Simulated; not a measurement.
# CaTiO3, PBE: a self-consistent calculation at fixed positions

Program: an electronic-structure code (development build), plane waves with its own PAW datasets. The cell is strained, with displaced atoms. It was generated, and needn't be a real material.

## Input

Lengths are in Å, energies in eV and positions fractional. Keys for the starting density, mixing and convergence are left out.

```yaml
crystal:
  lattice:
    - [3.885183, 0.002907, 0.040195]
    - [0.002907, 3.924529, 0.020268]
    - [0.040195, 0.020268, 3.867652]
  atoms:
    - { symbol: Ca, position: [0.017937, 0.005626, 0.000935] }
    - { symbol: Ti, position: [0.467164, 0.503457, 0.520599] }
    - { symbol: O, position: [0.529356, 0.472759, 0.977946] }
    - { symbol: O, position: [0.009983, 0.514697, 0.493626] }
    - { symbol: O, position: [0.471984, 0.012335, 0.519226] }
kpoints:
  mp_grid: { grid: [5, 5, 5], shift: [0.0, 0.5, 0.5] }
magnetization:
  spin_polarized: false
scf:
  occupations: { method: fermi_dirac, width: 0.0882 }
  lower_state_search: "off"
hamiltonian:
  pseudopotentials: { kind: paw }
  xc: pbe
basis:
  ecutwfc: 420
```

## Result

- Free energy: -6026.5467 eV per cell, -1205.3093 eV per atom (its zero depends on the PAW datasets)
- Energy extrapolated to zero smearing: -6026.5467 eV per cell
- Valence electrons: 40
- k-points at the start of the run: 63
- Spin: not polarised

Electrons near each atom are the smooth valence density's integral over a sphere (radii in Å: Ca 1.40, Ti 1.40, O 0.95). The spheres may overlap, only waves up to 11 Å⁻¹ are summed, and the values aren't ionic charges.

| Atom | Electrons |
|---|---|
| Ca 1 | 8.34 |
| Ti 2 | 12.42 |
| O 3 | 5.75 |
| O 4 | 5.76 |
| O 5 | 5.73 |

Long-wave Fourier components of the smooth valence density, as the integral over the cell of the density times exp(-iG·r), in electrons:

| h k l | d, Å | Re | Im |
|---|---|---|---|
| 0 1 0 | 3.924 | -6.86 | -0.87 |
| 1 0 0 | 3.885 | -6.66 | -2.82 |
| 0 0 1 | 3.867 | -6.88 | 2.21 |
| 1 0 1 | 2.769 | 7.59 | 0.43 |
| 0 1 1 | 2.769 | 7.85 | -1.94 |
| 1 1 0 | 2.763 | 7.54 | 0.67 |
| 1 -1 0 | 2.759 | 7.30 | -1.57 |
| 0 1 -1 | 2.740 | 7.50 | -0.31 |
| 1 0 -1 | 2.713 | 7.18 | 4.70 |
| 1 1 1 | 2.272 | 9.31 | -1.01 |
| 1 -1 1 | 2.254 | 9.20 | -0.94 |
| 1 -1 -1 | 2.238 | 8.89 | -2.68 |
| 1 1 -1 | 2.225 | 9.17 | -2.76 |
| 0 2 0 | 1.962 | 16.8 | -0.46 |

This state isn't known to be the ground state.
